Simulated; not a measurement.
# Ba2WO6Fe, a composed functional +U: a self-consistent calculation at fixed positions

Program: an electronic-structure code (development build), plane waves with its own PAW datasets. The cell is a slab in vacuum. It was generated, and needn't be a real material.

## Input

Lengths are in Å, energies in eV and positions fractional. Keys for the starting density, mixing and convergence are left out.

```yaml
crystal:
  lattice:
    - [5.752281, 0.0, 0.0]
    - [0.252576, -8.100156, 0.0]
    - [0.0, 0.0, 11.038751]
  atoms:
    - { symbol: Ba, position: [0.392963, 0.387775, 0.061699], spin: 0.0 }
    - { symbol: Ba, position: [0.356756, 0.882997, 0.080942], spin: 0.0 }
    - { symbol: W, position: [0.881841, 0.126828, 0.072426], spin: 1.0 }
    - { symbol: O, position: [0.627059, 0.645925, 0.187459], spin: 0.0 }
    - { symbol: O, position: [0.120112, 0.120244, 0.188494], spin: 0.0 }
    - { symbol: O, position: [0.675642, 0.112339, 0.188884], spin: 0.0 }
    - { symbol: O, position: [0.17357, 0.618622, 0.199303], spin: 0.0 }
    - { symbol: O, position: [0.907721, 0.34553, 0.051731], spin: 0.0 }
    - { symbol: O, position: [0.868394, 0.903252, 0.072977], spin: 0.0 }
    - { symbol: Fe, position: [0.887618, 0.609505, 0.062475], spin: 4.0 }
kpoints:
  mp_grid: { grid: [3, 3, 1], shift: [0.5, 0.0, 0.0] }
magnetization:
  spin_polarized: true
scf:
  occupations: { method: methfessel_paxton, width: 0.2054 }
hamiltonian:
  pseudopotentials: { kind: paw }
  xc: { exchange: r2scan, correlation: pbesol }
  hubbard:
    projectors: all-electron-ortho-atomic
    sites: [{ species: Fe, l: d, u: 4.61, j: 0.98 }]
basis:
  ecutwfc: 500
```

## Result

- Free energy: -30264.8345 eV per cell, -3026.4834 eV per atom (its zero depends on the PAW datasets)
- Energy extrapolated to zero smearing: -30264.8359 eV per cell
- Valence electrons: 86
- k-points at the start of the run: 5
- Spin: collinear
- Total spin moment of the cell: about 4.0 μB

Electrons near each atom are the smooth valence density's integral over a sphere (radii in Å: Ba 1.40, W 1.40, O 0.95, Fe 1.40). The spheres may overlap, only waves up to 11 Å⁻¹ are summed, and the values aren't ionic charges. The spin moments are the program's own, from other spheres that don't overlap.

| Atom | Electrons | Spin moment, μB |
|---|---|---|
| Ba 1 | 7.34 | -0.02 |
| Ba 2 | 7.37 | -0.01 |
| W 3 | 13.86 | -0.07 |
| O 4 | 5.48 | 0.44 |
| O 5 | 5.67 | -0.05 |
| O 6 | 5.74 | 0.01 |
| O 7 | 5.41 | 0.64 |
| O 8 | 5.83 | 0.01 |
| O 9 | 5.77 | 0.00 |
| Fe 10 | 14.98 | 3.42 |

Eigenvalues of the Hubbard occupation matrices (spin up; spin down):

- Fe 10 3d: 0.98 0.99 1.00 1.00 1.00; 0.03 0.05 0.09 0.18 0.90

Long-wave Fourier components of the smooth valence density, as its integral over the cell times exp(-iG·r), in electrons:

| h k l | d, Å | Re | Im |
|---|---|---|---|
| 0 0 1 | 11.039 | 61.4 | -46.6 |
| 0 1 0 | 8.100 | -0.70 | 0.25 |
| 0 1 1 | 6.531 | -0.17 | -1.94 |
| 0 1 -1 | 6.531 | -3.08 | 0.80 |
| 1 0 0 | 5.750 | 18.1 | 14.7 |
| 0 0 2 | 5.519 | 16.4 | -52.4 |
| 1 0 1 | 5.099 | 21.5 | 6.71 |
| 1 0 -1 | 5.099 | 10.9 | 20.7 |
| 1 1 0 | 4.759 | 1.19 | -1.30 |
| 1 -1 0 | 4.621 | -0.90 | 3.62 |
| 0 1 2 | 4.561 | -2.62 | -2.82 |
| 0 1 -2 | 4.561 | -4.99 | -0.29 |
| 1 1 1 | 4.370 | -1.35 | -3.47 |
| 1 1 -1 | 4.370 | -0.23 | 0.85 |

A later search on this cell and these settings reached a state 1.8 meV per atom lower, so the state above isn't the ground state.
